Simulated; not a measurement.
# Ni2O8Fe4, PBE +U: a self-consistent calculation at fixed positions

Program: an electronic-structure code (development build), plane waves with its own PAW datasets. The cell is a known structure type with other elements put in, at an estimated volume. It was generated, and needn't be a real material.

## Input

Lengths are in Å, energies in eV and positions fractional. Keys for the starting density, mixing and convergence are left out.

```yaml
crystal:
  lattice:
    - [0.0, 3.98679999, 3.98679999]
    - [3.98679999, 0.0, 3.98679999]
    - [3.98679999, 3.98679999, 0.0]
  atoms:
    - { symbol: Ni, position: [0.0, 0.0, 0.0], spin: -2.0 }
    - { symbol: Ni, position: [0.25, 0.25, 0.25], spin: -2.0 }
    - { symbol: O, position: [0.382, 0.382, 0.382] }
    - { symbol: O, position: [0.396, 0.868, 0.868] }
    - { symbol: O, position: [0.382, 0.382, 0.854] }
    - { symbol: O, position: [0.868, 0.396, 0.868] }
    - { symbol: O, position: [0.854, 0.382, 0.382] }
    - { symbol: O, position: [0.868, 0.868, 0.868] }
    - { symbol: O, position: [0.382, 0.854, 0.382] }
    - { symbol: O, position: [0.868, 0.868, 0.396] }
    - { symbol: Fe, position: [0.625, 0.625, 0.625], spin: 4.0 }
    - { symbol: Fe, position: [0.125, 0.625, 0.625], spin: 4.0 }
    - { symbol: Fe, position: [0.625, 0.625, 0.125], spin: 4.0 }
    - { symbol: Fe, position: [0.625, 0.125, 0.625], spin: 4.0 }
kpoints:
  mp_grid: { grid: [4, 4, 4], shift: [0.0, 0.0, 0.0] }
magnetization:
  spin_polarized: true
scf:
  occupations: { method: tetrahedron }
hamiltonian:
  pseudopotentials: { kind: paw }
  xc: pbe
  hubbard:
    projectors: all-electron-ortho-atomic
    sites:
      - { species: Fe, l: d, u_eff: 5.04 }
      - { species: Ni, l: d, u_eff: 3.62 }
basis:
  ecutwfc: 420
```

## Result

- Free energy: -34121.4050 eV per cell, -2437.2432 eV per atom (its zero depends on the PAW datasets)
- Valence electrons: 148
- k-points at the start of the run: 36 (the crystal's symmetry wasn't imposed)
- Spin: collinear
- Total spin moment of the cell: about 16.0 μB

Electrons near each atom are the smooth valence density's integral over a sphere (radii in Å: Ni 1.38, O 0.95, Fe 1.40). The spheres may overlap, only waves up to 11 Å⁻¹ are summed, and the values aren't ionic charges. The spin moments are the program's own, from other spheres that don't overlap.

| Atom | Electrons | Spin moment, μB |
|---|---|---|
| Ni 1 | 18.68 | -1.39 |
| Ni 2 | 18.68 | -1.39 |
| O 3 | 5.89 | 0.23 |
| O 4 | 5.89 | 0.23 |
| O 5 | 5.89 | 0.23 |
| O 6 | 5.89 | 0.26 |
| O 7 | 5.89 | 0.26 |
| O 8 | 5.89 | 0.23 |
| O 9 | 5.89 | 0.23 |
| O 10 | 5.89 | 0.23 |
| Fe 11 | 16.58 | 3.85 |
| Fe 12 | 16.57 | 3.84 |
| Fe 13 | 16.58 | 3.85 |
| Fe 14 | 16.57 | 3.84 |

Long-wave Fourier components of the smooth valence density, as its integral over the cell times exp(-iG·r), in electrons:

| h k l | d, Å | Re | Im |
|---|---|---|---|
| 0 0 1 | 4.604 | -5.27 | 5.27 |
| 0 1 0 | 4.604 | -5.29 | 5.31 |
| 1 0 0 | 4.604 | -5.31 | 5.29 |
| 1 1 1 | 4.604 | -5.27 | -5.27 |
| 1 1 0 | 3.987 | 0.00 | 0.04 |
| 0 1 -1 | 2.819 | 26.4 | 0.04 |
| 1 0 -1 | 2.819 | 26.4 | -0.04 |
| 1 1 2 | 2.819 | 26.4 | 0.00 |
| 1 2 1 | 2.819 | 26.4 | 0.04 |
| 1 -1 0 | 2.819 | 26.3 | -0.08 |
| 2 1 1 | 2.819 | 26.4 | -0.04 |
| 0 1 2 | 2.404 | 25.2 | 25.2 |
| 0 2 1 | 2.404 | 25.2 | 25.2 |
| 1 0 2 | 2.404 | 25.2 | 25.2 |

This state isn't known to be the ground state.
